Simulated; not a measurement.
# Mn2Br6Cs2, a composed functional: a self-consistent calculation at fixed positions

Program: an electronic-structure code (development build), plane waves with its own PAW datasets. The cell is a slab in vacuum. It was generated, and needn't be a real material.

## Input

Lengths are in Å, energies in eV and positions fractional. Keys for the starting density, mixing and convergence are left out.

```yaml
crystal:
  lattice:
    - [6.666429, 0.0, 0.0]
    - [0.075878, -7.790948, 0.0]
    - [0.0, 0.0, 22.68243083]
  atoms:
    - { symbol: Mn, position: [0.019594, 0.483735, 0.62054906] }
    - { symbol: Mn, position: [0.506233, 0.433616, 0.62526062] }
    - { symbol: Br, position: [0.28049, 0.219176, 0.37473938] }
    - { symbol: Br, position: [0.767632, 0.702492, 0.5821639] }
    - { symbol: Br, position: [0.266314, 0.478963, 0.52965681] }
    - { symbol: Br, position: [0.780825, 0.254374, 0.5810594] }
    - { symbol: Br, position: [0.273409, 0.73353, 0.38050183] }
    - { symbol: Br, position: [0.737687, 0.920311, 0.41412012] }
    - { symbol: Cs, position: [0.753949, 0.458718, 0.42584329] }
    - { symbol: Cs, position: [0.259373, 0.955232, 0.51979546] }
kpoints:
  mp_grid: { grid: [3, 3, 1], shift: [0.5, 0.0, 0.0] }
magnetization:
  spin_polarized: false
scf:
  occupations: { method: fermi_dirac }
  lower_state_search: "off"
hamiltonian:
  pseudopotentials: { kind: paw }
  xc: { exchange: { pbe: 0.43, slater: 0.57 }, correlation: lyp }
efield:
  axis: 3
  dipole_correction: true
basis:
  ecutwfc: 420
```

## Result

- Free energy: -35029.1363 eV per cell, -3502.9136 eV per atom (its zero depends on the PAW datasets)
- Energy extrapolated to zero smearing: -35028.6680 eV per cell
- Valence electrons: 90
- k-points at the start of the run: 5
- Spin: not polarised

Electrons near each atom are the smooth valence density's integral over a sphere (radii in Å: Mn 1.40, Br 1.40, Cs 1.40). The spheres may overlap, only waves up to 11 Å⁻¹ are summed, and the values aren't ionic charges.

| Atom | Electrons |
|---|---|
| Mn 1 | 13.98 |
| Mn 2 | 13.89 |
| Br 3 | 5.84 |
| Br 4 | 5.98 |
| Br 5 | 5.95 |
| Br 6 | 6.02 |
| Br 7 | 5.82 |
| Br 8 | 5.86 |
| Cs 9 | 6.64 |
| Cs 10 | 6.64 |

Long-wave Fourier components of the smooth valence density, as the integral over the cell of the density times exp(-iG·r), in electrons:

| h k l | d, Å | Re | Im |
|---|---|---|---|
| 0 0 1 | 22.682 | -72.4 | 12.6 |
| 0 0 2 | 11.341 | 30.0 | -18.9 |
| 0 1 0 | 7.791 | -28.7 | -4.90 |
| 0 0 3 | 7.561 | 13.8 | 16.1 |
| 0 1 1 | 7.368 | 26.4 | -16.9 |
| 0 1 -1 | 7.368 | 15.4 | 22.7 |
| 1 0 0 | 6.666 | -1.60 | -1.16 |
| 0 1 2 | 6.422 | -10.3 | 29.5 |
| 0 1 -2 | 6.422 | 5.66 | -26.3 |
| 1 0 1 | 6.396 | -4.09 | 2.33 |
| 1 0 -1 | 6.396 | 5.86 | -1.46 |
| 1 0 2 | 5.747 | 6.26 | -2.73 |
| 1 0 -2 | 5.747 | -5.09 | 3.59 |
| 0 0 4 | 5.671 | -37.8 | -6.41 |

This state isn't known to be the ground state. Spin polarisation was switched off, and a magnetic state may lie much lower.
